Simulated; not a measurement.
# Ni5Eu, PBE +U: a self-consistent calculation at fixed positions

Program: an electronic-structure code (development build), plane waves with its own PAW datasets. The cell matches entry 1525166 of the Crystallography Open Database, at 0.980 times its volume per atom.

## Input

Lengths are in Å, energies in eV and positions fractional. Keys for the starting density, mixing and convergence are left out.

```yaml
crystal:
  lattice:
    - [4.88762305, 0.0, 0.0]
    - [-2.44381153, 4.23280077, 0.0]
    - [0.0, 0.0, 3.90513135]
  atoms:
    - { symbol: Ni, position: [0.3333, 0.6667, 0.0] }
    - { symbol: Ni, position: [0.6666, 0.3333, 0.0] }
    - { symbol: Eu, position: [0.0, 0.0, 0.0] }
    - { symbol: Ni, position: [0.5, 0.0, 0.5] }
    - { symbol: Ni, position: [0.5, 0.5, 0.5] }
    - { symbol: Ni, position: [0.0, 0.5, 0.5] }
kpoints:
  mp_grid: { grid: [4, 4, 5], shift: [0.0, 0.0, 0.5] }
magnetization:
  spin_polarized: true
scf:
  occupations: { method: fermi_dirac, width: 0.074 }
hamiltonian:
  pseudopotentials: { kind: paw }
  xc: pbe
  hubbard:
    projectors: all-electron-ortho-atomic
    sites:
      - { species: Eu, l: f, u_eff: 7.36 }
      - { species: Ni, l: d, u_eff: 1.09 }
basis:
  ecutwfc: 420
```

## Result

- Free energy: -37962.4318 eV per cell, -6327.0720 eV per atom (its zero depends on the PAW datasets)
- Energy extrapolated to zero smearing: -37962.3706 eV per cell
- Valence electrons: 107
- k-points at the start of the run: 21
- Spin: collinear
- Total spin moment of the cell: about 4.6 μB

Electrons near each atom are the smooth valence density's integral over a sphere (radii in Å: Ni 1.38, Eu 1.40). The spheres may overlap, only waves up to 11 Å⁻¹ are summed, and the values aren't ionic charges. The spin moments are the program's own, from other spheres that don't overlap.

| Atom | Electrons | Spin moment, μB |
|---|---|---|
| Ni 1 | 17.94 | -0.51 |
| Ni 2 | 17.94 | -0.51 |
| Eu 3 | 15.11 | 6.83 |
| Ni 4 | 17.96 | -0.58 |
| Ni 5 | 17.96 | -0.58 |
| Ni 6 | 17.96 | -0.58 |

Long-wave Fourier components of the smooth valence density, as its integral over the cell times exp(-iG·r), in electrons:

| h k l | d, Å | Re | Im |
|---|---|---|---|
| 1 0 0 | 4.233 | -18.5 | 0.00 |
| 1 -1 0 | 4.233 | -18.5 | 0.00 |
| 0 1 0 | 4.233 | -18.5 | 0.00 |
| 0 0 1 | 3.905 | -3.13 | 0.00 |
| 1 0 1 | 2.870 | 9.42 | 0.00 |
| 1 0 -1 | 2.870 | 9.42 | 0.00 |
| 1 -1 1 | 2.870 | 9.42 | 0.00 |
| 1 -1 -1 | 2.870 | 9.42 | 0.00 |
| 0 1 1 | 2.870 | 9.42 | 0.00 |
| 0 1 -1 | 2.870 | 9.42 | 0.00 |
| 2 -1 0 | 2.444 | 20.0 | 0.02 |
| 1 1 0 | 2.444 | 20.0 | 0.01 |
| 1 -2 0 | 2.444 | 20.0 | 0.01 |
| 2 0 0 | 2.116 | 28.4 | -0.01 |

This state isn't known to be the ground state.
